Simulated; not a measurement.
# Pt8Yb6, r2SCAN: a self-consistent calculation at fixed positions

Program: an electronic-structure code (development build), plane waves with its own PAW datasets. The cell matches entry 1522650 of the Crystallography Open Database, at 0.983 times its volume per atom.

## Input

Lengths are in Å, energies in eV and positions fractional. Keys for the starting density, mixing and convergence are left out.

```yaml
crystal:
  lattice:
    - [6.40788098, 3.69959665, 1.86581305]
    - [-6.40788098, 3.69959665, 1.86581305]
    - [0.0, -7.39918335, 1.86581305]
  atoms:
    - { symbol: Pt, position: [0.0, 0.0, 0.0] }
    - { symbol: Pt, position: [0.551, 0.223, 0.06] }
    - { symbol: Pt, position: [0.06, 0.551, 0.223] }
    - { symbol: Pt, position: [0.223, 0.06, 0.551] }
    - { symbol: Pt, position: [0.449, 0.777, 0.94] }
    - { symbol: Pt, position: [0.94, 0.449, 0.777] }
    - { symbol: Pt, position: [0.777, 0.94, 0.449] }
    - { symbol: Yb, position: [0.281, 0.404, 0.026] }
    - { symbol: Yb, position: [0.026, 0.281, 0.404] }
    - { symbol: Yb, position: [0.404, 0.026, 0.281] }
    - { symbol: Yb, position: [0.719, 0.596, 0.974] }
    - { symbol: Yb, position: [0.974, 0.719, 0.596] }
    - { symbol: Yb, position: [0.596, 0.974, 0.719] }
    - { symbol: Pt, position: [0.5, 0.5, 0.5] }
kpoints:
  mp_grid: { grid: [4, 4, 4], shift: [0.5, 0.5, 0.5] }
magnetization:
  spin_polarized: false
scf:
  occupations: { method: cold, width: 0.0211 }
  lower_state_search: standard
hamiltonian:
  pseudopotentials: { kind: paw }
  xc: r2scan
basis:
  ecutwfc: 500
```

## Result

- Free energy: -183144.0426 eV per cell, -13081.7173 eV per atom (its zero depends on the PAW datasets)
- Energy extrapolated to zero smearing: -183144.0426 eV per cell
- Valence electrons: 288
- k-points at the start of the run: 12
- Spin: not polarised

Electrons near each atom are the smooth valence density's integral over a sphere (radii in Å: Pt 1.40, Yb 1.40). The spheres may overlap, only waves up to 11 Å⁻¹ are summed, and the values aren't ionic charges.

| Atom | Electrons |
|---|---|
| Pt 1 | 17.18 |
| Pt 2 | 17.13 |
| Pt 3 | 17.13 |
| Pt 4 | 17.13 |
| Pt 5 | 17.13 |
| Pt 6 | 17.13 |
| Pt 7 | 17.13 |
| Yb 8 | 22.22 |
| Yb 9 | 22.22 |
| Yb 10 | 22.22 |
| Yb 11 | 22.22 |
| Yb 12 | 22.22 |
| Yb 13 | 22.22 |
| Pt 14 | 17.09 |

Long-wave Fourier components of the smooth valence density, as its integral over the cell times exp(-iG·r), in electrons:

| h k l | d, Å | Re | Im |
|---|---|---|---|
| 0 1 -1 | 6.408 | 0.07 | 0.00 |
| 1 0 -1 | 6.408 | 0.07 | 0.00 |
| 1 -1 0 | 6.408 | 0.07 | 0.00 |
| 0 0 1 | 4.998 | 3.19 | 0.00 |
| 1 0 0 | 4.998 | 3.19 | 0.00 |
| 0 1 0 | 4.998 | 3.19 | 0.00 |
| 1 1 -1 | 3.941 | 3.42 | 0.00 |
| 1 -1 1 | 3.941 | 3.42 | 0.00 |
| 1 -1 -1 | 3.941 | 3.42 | 0.00 |
| 1 1 -2 | 3.700 | -1.44 | 0.00 |
| 1 -2 1 | 3.700 | -1.44 | 0.00 |
| 2 -1 -1 | 3.700 | -1.44 | 0.00 |
| 0 1 -2 | 3.357 | -28.1 | 0.00 |
| 2 -1 0 | 3.357 | 8.20 | 0.00 |

This state isn't known to be the ground state.
